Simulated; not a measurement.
# Sr4P4, ωPBEh: a self-consistent calculation at fixed positions

Program: an electronic-structure code (development build), plane waves with its own PAW datasets. The cell is a known structure type with other elements put in, at an estimated volume. It was generated, and needn't be a real material.

## Input

Lengths are in Å, energies in eV and positions fractional. Keys for the starting density, mixing and convergence are left out.

```yaml
crystal:
  lattice:
    - [7.551074, 0.0, 0.0]
    - [0.0, 6.304037, 0.0]
    - [0.0, 0.0, 4.021553]
  atoms:
    - { symbol: Sr, position: [0.1136, 0.25, 0.2456] }
    - { symbol: Sr, position: [0.3864, 0.75, 0.7456] }
    - { symbol: Sr, position: [0.6136, 0.25, 0.2544] }
    - { symbol: Sr, position: [0.8864, 0.75, 0.7544] }
    - { symbol: P, position: [0.3592, 0.25, 0.5955] }
    - { symbol: P, position: [0.1408, 0.75, 0.0955] }
    - { symbol: P, position: [0.8592, 0.25, 0.9045] }
    - { symbol: P, position: [0.6408, 0.75, 0.4045] }
kpoints:
  mp_grid: { grid: [2, 2, 3], shift: [0, 0, 0] }
magnetization:
  spin_polarized: false
scf:
  occupations: { method: fermi_dirac }
hamiltonian:
  pseudopotentials: { kind: paw }
  xc: wpbeh
basis:
  ecutwfc: 420
```

## Result

The hybrid ran on the mesh above. Its free energy and density were then corrected to a 3×3×5 mesh, by adding the change that a PBE run showed between the two meshes.

- Free energy: -17205.7552 eV per cell, -2150.7194 eV per atom (its zero depends on the PAW datasets)
- Valence electrons: 60
- k-points at the start of the run: 8
- Spin: not polarised

Electrons near each atom are the smooth valence density's integral over a sphere (radii in Å: Sr 1.40, P 1.39). The spheres may overlap, only waves up to 11 Å⁻¹ are summed, and the values aren't ionic charges.

| Atom | Electrons |
|---|---|
| Sr 1 | 8.46 |
| Sr 2 | 8.46 |
| Sr 3 | 8.46 |
| Sr 4 | 8.46 |
| P 5 | 4.72 |
| P 6 | 4.72 |
| P 7 | 4.72 |
| P 8 | 4.72 |

Long-wave Fourier components of the smooth valence density, as its integral over the cell times exp(-iG·r), in electrons:

| h k l | d, Å | Re | Im |
|---|---|---|---|
| 2 0 0 | 3.776 | 1.07 | 0.00 |
| 1 0 1 | 3.550 | 6.04 | 0.00 |
| 1 0 -1 | 3.550 | 6.04 | 0.00 |
| 0 1 1 | 3.390 | -16.2 | 0.00 |
| 0 1 -1 | 3.390 | 16.2 | 0.00 |
| 2 1 0 | 3.239 | -11.5 | 0.00 |
| 2 -1 0 | 3.239 | 11.5 | 0.00 |
| 0 2 0 | 3.152 | -27.8 | 0.00 |
| 1 1 1 | 3.093 | 4.83 | 0.00 |
| 1 1 -1 | 3.093 | 4.83 | 0.00 |
| 1 -1 1 | 3.093 | -4.83 | 0.00 |
| 1 -1 -1 | 3.093 | -4.83 | 0.00 |
| 2 0 1 | 2.753 | -19.5 | 0.00 |
| 2 0 -1 | 2.753 | 19.5 | 0.00 |

This state isn't known to be the ground state.
